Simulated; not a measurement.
# OH, PBE: a self-consistent calculation at fixed positions

Program: an electronic-structure code (development build), plane waves with its own PAW datasets. The system is an isolated atom, molecule or cluster in a periodic box.

## Input

Lengths are in Å, energies in eV and positions fractional. Keys for the starting density, mixing and convergence are left out.

```yaml
crystal:
  lattice:
    - [7.898786, 0.0, 0.0]
    - [0.0, 9.201919, 0.0]
    - [0.0, 0.0, 8.041952]
  atoms:
    - { symbol: O, position: [0.504914615, 0.55050542, 0.480551577], spin: 1.0 }
    - { symbol: H, position: [0.495085385, 0.44949458, 0.519448423], spin: 0.0 }
kpoints:
  mp_grid: { grid: [1, 1, 1], shift: [0.0, 0.0, 0.0] }
magnetization:
  spin_polarized: true
scf:
  occupations: { method: fermi_dirac }
hamiltonian:
  pseudopotentials: { kind: paw }
  xc: pbe
basis:
  ecutwfc: 420
```

## Result

- Free energy: -580.2216 eV per cell, -290.1108 eV per atom (its zero depends on the PAW datasets)
- Energy extrapolated to zero smearing: -580.2150 eV per cell
- Valence electrons: 7
- k-points at the start of the run: 1
- Spin: collinear
- Total spin moment of the cell: about 1.0 μB

Electrons near each atom are the smooth valence density's integral over a sphere (radii in Å: O 0.95, H 0.66). The spheres may overlap, only waves up to 11 Å⁻¹ are summed, and the values aren't ionic charges. The spin moments are the program's own, from other spheres that don't overlap.

| Atom | Electrons | Spin moment, μB |
|---|---|---|
| O 1 | 5.47 | 0.33 |
| H 2 | 1.01 | -0.01 |

Long-wave Fourier components of the smooth valence density, as its integral over the cell times exp(-iG·r), in electrons:

| h k l | d, Å | Re | Im |
|---|---|---|---|
| 0 1 0 | 9.202 | -6.38 | 1.70 |
| 0 0 1 | 8.042 | -6.55 | -0.65 |
| 1 0 0 | 7.899 | -6.63 | 0.17 |
| 0 1 1 | 6.055 | 6.20 | -0.99 |
| 0 1 -1 | 6.055 | 5.75 | -2.18 |
| 1 1 0 | 5.994 | 5.98 | -1.75 |
| 1 -1 0 | 5.994 | 6.13 | 1.46 |
| 1 0 1 | 5.635 | 6.19 | 0.46 |
| 1 0 -1 | 5.635 | 6.23 | -0.78 |
| 1 1 1 | 4.806 | -5.79 | 1.08 |
| 1 1 -1 | 4.806 | -5.41 | 2.22 |
| 1 -1 1 | 4.806 | -5.51 | -1.93 |
| 1 -1 -1 | 4.806 | -5.98 | -0.80 |
| 0 2 0 | 4.601 | 4.80 | -2.84 |

This state isn't known to be the ground state.
